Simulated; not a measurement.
# Ru4Y2, a composed functional: a self-consistent calculation at fixed positions

Program: an electronic-structure code (development build), plane waves with its own PAW datasets. The cell is a known structure type with other elements put in, at an estimated volume. It was generated, and needn't be a real material.

## Input

Lengths are in Å, energies in eV and positions fractional. Keys for the starting density, mixing and convergence are left out.

```yaml
crystal:
  lattice:
    - [0.0, 3.743753, 3.743753]
    - [3.743753, 0.0, 3.743753]
    - [3.743753, 3.743753, 0.0]
  atoms:
    - { symbol: Ru, position: [0.625, 0.625, 0.625] }
    - { symbol: Ru, position: [0.125, 0.625, 0.625] }
    - { symbol: Ru, position: [0.625, 0.625, 0.125] }
    - { symbol: Ru, position: [0.625, 0.125, 0.625] }
    - { symbol: "Y", position: [0.0, 0.0, 0.0] }
    - { symbol: "Y", position: [0.25, 0.25, 0.25] }
kpoints:
  mp_grid: { grid: [4, 4, 4], shift: [0.0, 0.0, 0.0] }
magnetization:
  spin_polarized: false
scf:
  occupations: { method: fermi_dirac }
  lower_state_search: "off"
hamiltonian:
  pseudopotentials: { kind: paw }
  xc: { exchange: { rpbe: 0.6, b88: 0.4 }, correlation: pbesol }
basis:
  ecutwfc: 420
```

## Result

- Free energy: -31324.3910 eV per cell, -5220.7318 eV per atom (its zero depends on the PAW datasets)
- Energy extrapolated to zero smearing: -31324.2603 eV per cell
- Valence electrons: 86
- k-points at the start of the run: 8
- Spin: not polarised

Electrons near each atom are the smooth valence density's integral over a sphere (radii in Å: Ru 1.40, Y 1.40). The spheres may overlap, only waves up to 11 Å⁻¹ are summed, and the values aren't ionic charges.

| Atom | Electrons |
|---|---|
| Ru 1 | 15.31 |
| Ru 2 | 15.31 |
| Ru 3 | 15.31 |
| Ru 4 | 15.31 |
| Y 5 | 9.03 |
| Y 6 | 9.03 |

Long-wave Fourier components of the smooth valence density, as the integral over the cell of the density times exp(-iG·r), in electrons:

| h k l | d, Å | Re | Im |
|---|---|---|---|
| 0 1 0 | 4.323 | -10.1 | 10.1 |
| 1 0 0 | 4.323 | -10.1 | 10.1 |
| 0 0 1 | 4.323 | -10.1 | 10.1 |
| 1 1 1 | 4.323 | -10.1 | -10.1 |
| 1 -1 0 | 2.647 | 8.84 | 0.00 |
| 0 1 -1 | 2.647 | 8.84 | 0.00 |
| 1 0 -1 | 2.647 | 8.84 | 0.00 |
| 1 2 1 | 2.647 | 8.84 | 0.00 |
| 2 1 1 | 2.647 | 8.84 | 0.00 |
| 1 1 2 | 2.647 | 8.84 | 0.00 |
| 0 2 1 | 2.258 | 13.4 | 13.4 |
| 1 1 -1 | 2.258 | 13.4 | -13.4 |
| 1 2 0 | 2.258 | 13.4 | 13.4 |
| 1 -1 1 | 2.258 | 13.4 | -13.4 |

This state isn't known to be the ground state.
